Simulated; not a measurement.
# Na2S4InLu, a composed functional: a self-consistent calculation at fixed positions

Program: an electronic-structure code (development build), plane waves with its own PAW datasets. The cell is a stack of two films. It was generated, and needn't be a real material.

## Input

Lengths are in Å, energies in eV and positions fractional. Keys for the starting density, mixing and convergence are left out.

```yaml
crystal:
  lattice:
    - [3.775816, -0.039147, -0.044834]
    - [-1.854002, -3.23935, -0.021151]
    - [-0.165895, 0.18615, 13.49415]
  atoms:
    - { symbol: Na, position: [0.219484, 0.170681, 0.305771] }
    - { symbol: S, position: [0.496865, 0.740365, 0.413004] }
    - { symbol: S, position: [0.821773, 0.43978, 0.14264] }
    - { symbol: In, position: [0.516701, 0.75011, 0.051389] }
    - { symbol: Lu, position: [0.903157, 0.349156, 0.54837] }
    - { symbol: Na, position: [0.529127, 0.761111, 0.785575] }
    - { symbol: S, position: [0.270609, 0.123974, 0.644946] }
    - { symbol: S, position: [0.851604, 0.344038, 0.894383] }
kpoints:
  mp_grid: { grid: [6, 6, 2], shift: [0.5, 0.0, 0.0] }
magnetization:
  spin_polarized: false
scf:
  occupations: { method: fermi_dirac }
  lower_state_search: "off"
hamiltonian:
  pseudopotentials: { kind: paw }
  xc: { exchange: rpbe, correlation: vwn5 }
basis:
  ecutwfc: 420
```

## Result

- Free energy: -27190.4618 eV per cell, -3398.8077 eV per atom (its zero depends on the PAW datasets)
- Energy extrapolated to zero smearing: -27190.4575 eV per cell
- Valence electrons: 80
- k-points at the start of the run: 36
- Spin: not polarised

Electrons near each atom are the smooth valence density's integral over a sphere (radii in Å: Na 1.40, S 1.32, In 1.40, Lu 1.40). The spheres may overlap, only waves up to 11 Å⁻¹ are summed, and the values aren't ionic charges.

| Atom | Electrons |
|---|---|
| Na 1 | 8.44 |
| S 2 | 5.52 |
| S 3 | 5.52 |
| In 4 | 11.42 |
| Lu 5 | 23.05 |
| Na 6 | 8.46 |
| S 7 | 5.68 |
| S 8 | 5.32 |

Long-wave Fourier components of the smooth valence density, as its integral over the cell times exp(-iG·r), in electrons:

| h k l | d, Å | Re | Im |
|---|---|---|---|
| 0 0 1 | 13.488 | -12.7 | 4.29 |
| 0 0 2 | 6.744 | 15.2 | -11.0 |
| 0 0 3 | 4.496 | -6.54 | 5.54 |
| 0 0 4 | 3.372 | 3.47 | -30.2 |
| 1 0 0 | 3.295 | 0.90 | 7.83 |
| 0 1 0 | 3.257 | -9.33 | -8.58 |
| 1 -1 0 | 3.238 | -12.1 | 17.4 |
| 1 0 -1 | 3.227 | -11.0 | -1.25 |
| 0 1 -1 | 3.186 | 6.08 | 23.7 |
| 1 0 1 | 3.176 | -25.5 | -0.34 |
| 1 -1 -1 | 3.153 | 15.8 | 11.0 |
| 0 1 1 | 3.147 | 3.15 | 18.1 |
| 1 -1 1 | 3.143 | 3.63 | -7.51 |
| 1 0 -2 | 3.001 | 2.04 | 20.5 |

This state isn't known to be the ground state.
